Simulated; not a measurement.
# Ba2YbTaO6, PBE: a self-consistent calculation at fixed positions

Program: an electronic-structure code (development build), plane waves with its own PAW datasets. The cell matches entry 1522005 of the Crystallography Open Database, at 0.999 times its volume per atom.

## Input

Lengths are in Å, energies in eV and positions fractional. Keys for the starting density, mixing and convergence are left out.

```yaml
crystal:
  lattice:
    - [0.0, 4.193166, 4.193166]
    - [4.193166, 0.0, 4.193166]
    - [4.193166, 4.193166, 0.0]
  atoms:
    - { symbol: Ba, position: [0.25, 0.25, 0.25] }
    - { symbol: Ba, position: [0.75, 0.75, 0.75] }
    - { symbol: Yb, position: [0.5, 0.5, 0.5] }
    - { symbol: Ta, position: [0.0, 0.0, 0.0] }
    - { symbol: O, position: [0.763, 0.237, 0.237] }
    - { symbol: O, position: [0.237, 0.763, 0.237] }
    - { symbol: O, position: [0.237, 0.763, 0.763] }
    - { symbol: O, position: [0.763, 0.237, 0.763] }
    - { symbol: O, position: [0.237, 0.237, 0.763] }
    - { symbol: O, position: [0.763, 0.763, 0.237] }
kpoints:
  mp_grid: { grid: [4, 4, 4], shift: [0.0, 0.0, 0.0] }
magnetization:
  spin_polarized: false
scf:
  occupations: { method: fermi_dirac }
  lower_state_search: "off"
hamiltonian:
  pseudopotentials: { kind: paw }
  xc: pbe
basis:
  ecutwfc: 420
```

## Result

- Free energy: -39046.2599 eV per cell, -3904.6260 eV per atom (its zero depends on the PAW datasets)
- Energy extrapolated to zero smearing: -39046.1103 eV per cell
- Valence electrons: 93
- k-points at the start of the run: 8
- Spin: not polarised

Electrons near each atom are the smooth valence density's integral over a sphere (radii in Å: Ba 1.40, Yb 1.40, Ta 1.40, O 0.95). The spheres may overlap, only waves up to 11 Å⁻¹ are summed, and the values aren't ionic charges.

| Atom | Electrons |
|---|---|
| Ba 1 | 7.37 |
| Ba 2 | 7.37 |
| Yb 3 | 22.33 |
| Ta 4 | 11.96 |
| O 5 | 5.73 |
| O 6 | 5.73 |
| O 7 | 5.73 |
| O 8 | 5.73 |
| O 9 | 5.73 |
| O 10 | 5.73 |

Long-wave Fourier components of the smooth valence density, as its integral over the cell times exp(-iG·r), in electrons:

| h k l | d, Å | Re | Im |
|---|---|---|---|
| 0 1 0 | 4.842 | -7.97 | 0.00 |
| 1 0 0 | 4.842 | -7.97 | 0.00 |
| 1 1 1 | 4.842 | -7.97 | 0.00 |
| 0 0 1 | 4.842 | -7.97 | 0.00 |
| 0 1 1 | 4.193 | 27.6 | 0.00 |
| 1 0 1 | 4.193 | 27.6 | 0.00 |
| 1 1 0 | 4.193 | 27.6 | 0.00 |
| 1 2 1 | 2.965 | 20.5 | 0.00 |
| 2 1 1 | 2.965 | 20.5 | 0.00 |
| 0 1 -1 | 2.965 | 20.5 | 0.00 |
| 1 0 -1 | 2.965 | 20.5 | 0.00 |
| 1 1 2 | 2.965 | 20.5 | 0.00 |
| 1 -1 0 | 2.965 | 20.5 | 0.00 |
| 0 1 2 | 2.529 | -10.1 | 0.00 |

This state isn't known to be the ground state.
